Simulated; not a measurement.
# NSnGaCe, PBE: a self-consistent calculation at fixed positions

Program: an electronic-structure code (development build), plane waves with its own PAW datasets. The cell is a known structure type with other elements put in, at an estimated volume. It was generated, and needn't be a real material.

## Input

Lengths are in Å, energies in eV and positions fractional. Keys for the starting density, mixing and convergence are left out.

```yaml
crystal:
  lattice:
    - [2.234237, 3.869807, 0.0]
    - [-2.234237, 3.869807, 0.0]
    - [0.0, 0.0, 5.062238]
  atoms:
    - { symbol: "N", position: [0.6667, 0.6666, 0.964] }
    - { symbol: Sn, position: [0.3333, 0.3334, 0.4465] }
    - { symbol: Ga, position: [0.6667, 0.6666, 0.6164] }
    - { symbol: Ce, position: [0.0, 0.0, 0.0] }
kpoints:
  mp_grid: { grid: [5, 5, 4], shift: [0.0, 0.0, 0.0] }
magnetization:
  spin_polarized: false
scf:
  occupations: { method: cold, width: 0.0304 }
  lower_state_search: "off"
hamiltonian:
  pseudopotentials: { kind: paw }
  xc: pbe
basis:
  ecutwfc: 420
```

## Result

- Free energy: -16768.3011 eV per cell, -4192.0753 eV per atom (its zero depends on the PAW datasets)
- Energy extrapolated to zero smearing: -16768.3008 eV per cell
- Valence electrons: 44
- k-points at the start of the run: 33
- Spin: not polarised

Electrons near each atom are the smooth valence density's integral over a sphere (radii in Å: N 1.02, Sn 1.40, Ga 1.40, Ce 1.40). The spheres may overlap, only waves up to 11 Å⁻¹ are summed, and the values aren't ionic charges.

| Atom | Electrons |
|---|---|
| N 1 | 4.84 |
| Sn 2 | 12.34 |
| Ga 3 | 12.64 |
| Ce 4 | 9.23 |

Long-wave Fourier components of the smooth valence density, as its integral over the cell times exp(-iG·r), in electrons:

| h k l | d, Å | Re | Im |
|---|---|---|---|
| 0 0 1 | 5.062 | -6.36 | 4.68 |
| 0 1 0 | 3.870 | -5.70 | 3.86 |
| 1 0 0 | 3.870 | -5.69 | 3.86 |
| 1 1 0 | 3.870 | -5.69 | -3.86 |
| 0 1 1 | 3.074 | 1.98 | 1.85 |
| 0 1 -1 | 3.074 | 18.7 | 5.92 |
| 1 0 1 | 3.074 | 1.98 | 1.85 |
| 1 0 -1 | 3.074 | 18.7 | 5.92 |
| 1 1 1 | 3.074 | 18.7 | -5.92 |
| 1 1 -1 | 3.074 | 1.98 | -1.85 |
| 0 0 2 | 2.531 | 12.4 | -2.62 |
| 1 -1 0 | 2.234 | 18.2 | 0.00 |
| 1 2 0 | 2.234 | 18.2 | 0.00 |
| 2 1 0 | 2.234 | 18.2 | 0.00 |

This state isn't known to be the ground state.
